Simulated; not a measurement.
# Tb3H6Ru2Ti2, PBE: a self-consistent calculation at fixed positions

Program: an electronic-structure code (development build), plane waves with its own PAW datasets. The cell is a stack of two films. It was generated, and needn't be a real material.

## Input

Lengths are in Å, energies in eV and positions fractional. Keys for the starting density, mixing and convergence are left out.

```yaml
crystal:
  lattice:
    - [3.467816, -0.071334, -0.059319]
    - [-0.883048, -3.151448, 0.035892]
    - [-0.283766, -0.101472, 15.634135]
  atoms:
    - { symbol: Tb, position: [0.967297, 0.579095, 0.101702] }
    - { symbol: Tb, position: [0.625444, 0.930263, 0.315708] }
    - { symbol: Tb, position: [0.289342, 0.220145, 0.522575] }
    - { symbol: H, position: [0.6494, 0.910892, 0.153451] }
    - { symbol: H, position: [0.297291, 0.269341, 0.369674] }
    - { symbol: H, position: [0.940421, 0.578831, 0.578358] }
    - { symbol: H, position: [0.269511, 0.246879, 0.052125] }
    - { symbol: H, position: [0.972506, 0.577531, 0.262729] }
    - { symbol: H, position: [0.598329, 0.915341, 0.475246] }
    - { symbol: Ru, position: [0.981914, 0.945196, 0.781592] }
    - { symbol: Ru, position: [0.969955, 0.966307, 0.944373] }
    - { symbol: Ti, position: [0.478329, 0.447561, 0.695324] }
    - { symbol: Ti, position: [0.44087, 0.472775, 0.850618] }
kpoints:
  mp_grid: { grid: [5, 6, 2], shift: [0.0, 0.0, 0.5] }
magnetization:
  spin_polarized: false
scf:
  occupations: { method: fermi_dirac }
  lower_state_search: "off"
hamiltonian:
  pseudopotentials: { kind: paw }
  xc: pbe
basis:
  ecutwfc: 420
```

## Result

- Free energy: -46668.8410 eV per cell, -3589.9108 eV per atom (its zero depends on the PAW datasets)
- Energy extrapolated to zero smearing: -46667.6758 eV per cell
- Valence electrons: 119
- k-points at the start of the run: 30
- Spin: not polarised

Electrons near each atom are the smooth valence density's integral over a sphere (radii in Å: Tb 1.40, H 0.66, Ru 1.40, Ti 1.40). The spheres may overlap, only waves up to 11 Å⁻¹ are summed, and the values aren't ionic charges.

| Atom | Electrons |
|---|---|
| Tb 1 | 17.07 |
| Tb 2 | 16.94 |
| Tb 3 | 17.06 |
| H 4 | 0.70 |
| H 5 | 0.70 |
| H 6 | 0.65 |
| H 7 | 0.70 |
| H 8 | 0.68 |
| H 9 | 0.73 |
| Ru 10 | 15.59 |
| Ru 11 | 15.14 |
| Ti 12 | 11.09 |
| Ti 13 | 11.55 |

Long-wave Fourier components of the smooth valence density, as its integral over the cell times exp(-iG·r), in electrons:

| h k l | d, Å | Re | Im |
|---|---|---|---|
| 0 0 1 | 15.626 | 8.79 | 13.3 |
| 0 0 2 | 7.813 | -3.34 | 9.15 |
| 0 0 3 | 5.209 | -6.88 | -4.75 |
| 0 0 4 | 3.906 | 3.82 | -23.0 |
| 1 0 0 | 3.357 | 6.15 | -1.47 |
| 1 0 -1 | 3.303 | 13.5 | 9.56 |
| 1 0 1 | 3.262 | 38.5 | 11.6 |
| 0 1 0 | 3.169 | 7.27 | 0.86 |
| 0 0 5 | 3.125 | -32.5 | 20.9 |
| 1 0 -2 | 3.119 | 17.5 | -5.67 |
| 0 1 1 | 3.114 | 3.23 | 12.6 |
| 0 1 -1 | 3.097 | -14.3 | 19.8 |
| 1 0 2 | 3.051 | 5.71 | -23.1 |
| 0 1 2 | 2.951 | -4.50 | 11.3 |

This state isn't known to be the ground state.
